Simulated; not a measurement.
# KZn4As3, a composed functional: a self-consistent calculation at fixed positions

Program: an electronic-structure code (development build), plane waves with its own PAW datasets. The cell is a known structure type with other elements put in, then strained and with its atoms displaced. It was generated, and needn't be a real material.

## Input

Lengths are in Å, energies in eV and positions fractional. Keys for the starting density, mixing and convergence are left out.

```yaml
crystal:
  lattice:
    - [3.931762, 0.022463, -0.004799]
    - [0.022463, 3.958203, -0.008344]
    - [-0.012139, -0.021107, 10.116646]
  atoms:
    - { symbol: K, position: [0.994913, 0.060782, 0.508583] }
    - { symbol: Zn, position: [0.949213, 0.545649, 0.135622] }
    - { symbol: Zn, position: [0.524953, 0.985775, 0.150357] }
    - { symbol: Zn, position: [0.001615, 0.526002, 0.839688] }
    - { symbol: Zn, position: [0.562854, 0.029108, 0.847188] }
    - { symbol: As, position: [0.529387, 0.481268, 0.27413] }
    - { symbol: As, position: [0.493678, 0.516515, 0.714874] }
    - { symbol: As, position: [0.976977, 0.951982, 0.003105] }
kpoints:
  mp_grid: { grid: [5, 5, 2], shift: [0.5, 0.5, 0.5] }
magnetization:
  spin_polarized: false
scf:
  occupations: { method: fermi_dirac }
  lower_state_search: "off"
hamiltonian:
  pseudopotentials: { kind: paw }
  xc:
    exchange: { pbe: { weight: 1.0, kappa: 0.631, mu: 0.2514 } }
    correlation: pbe
basis:
  ecutwfc: 420
```

## Result

- Free energy: -29462.9033 eV per cell, -3682.8629 eV per atom (its zero depends on the PAW datasets)
- Energy extrapolated to zero smearing: -29462.9023 eV per cell
- Valence electrons: 102
- k-points at the start of the run: 25
- Spin: not polarised

Electrons near each atom are the smooth valence density's integral over a sphere (radii in Å: K 1.40, Zn 1.40, As 1.40). The spheres may overlap, only waves up to 11 Å⁻¹ are summed, and the values aren't ionic charges.

| Atom | Electrons |
|---|---|
| K 1 | 7.83 |
| Zn 2 | 11.96 |
| Zn 3 | 11.76 |
| Zn 4 | 11.69 |
| Zn 5 | 11.65 |
| As 6 | 14.42 |
| As 7 | 14.39 |
| As 8 | 14.75 |

Long-wave Fourier components of the smooth valence density, as its integral over the cell times exp(-iG·r), in electrons:

| h k l | d, Å | Re | Im |
|---|---|---|---|
| 0 0 1 | 10.117 | 27.8 | 1.13 |
| 0 0 2 | 5.058 | -16.8 | -3.91 |
| 0 1 0 | 3.958 | -6.27 | 4.41 |
| 1 0 0 | 3.932 | -5.29 | 11.7 |
| 0 1 -1 | 3.691 | 9.08 | 8.47 |
| 0 1 1 | 3.681 | 10.0 | 6.79 |
| 1 0 -1 | 3.667 | 7.00 | 4.32 |
| 1 0 1 | 3.662 | 13.1 | 7.69 |
| 0 0 3 | 3.372 | -16.6 | -2.80 |
| 0 1 -2 | 3.123 | 29.0 | -0.02 |
| 0 1 2 | 3.111 | 37.0 | 1.46 |
| 1 0 -2 | 3.108 | 34.8 | -2.38 |
| 1 0 2 | 3.101 | 35.3 | -0.92 |
| 1 1 0 | 2.805 | 1.47 | 7.46 |

This state isn't known to be the ground state.
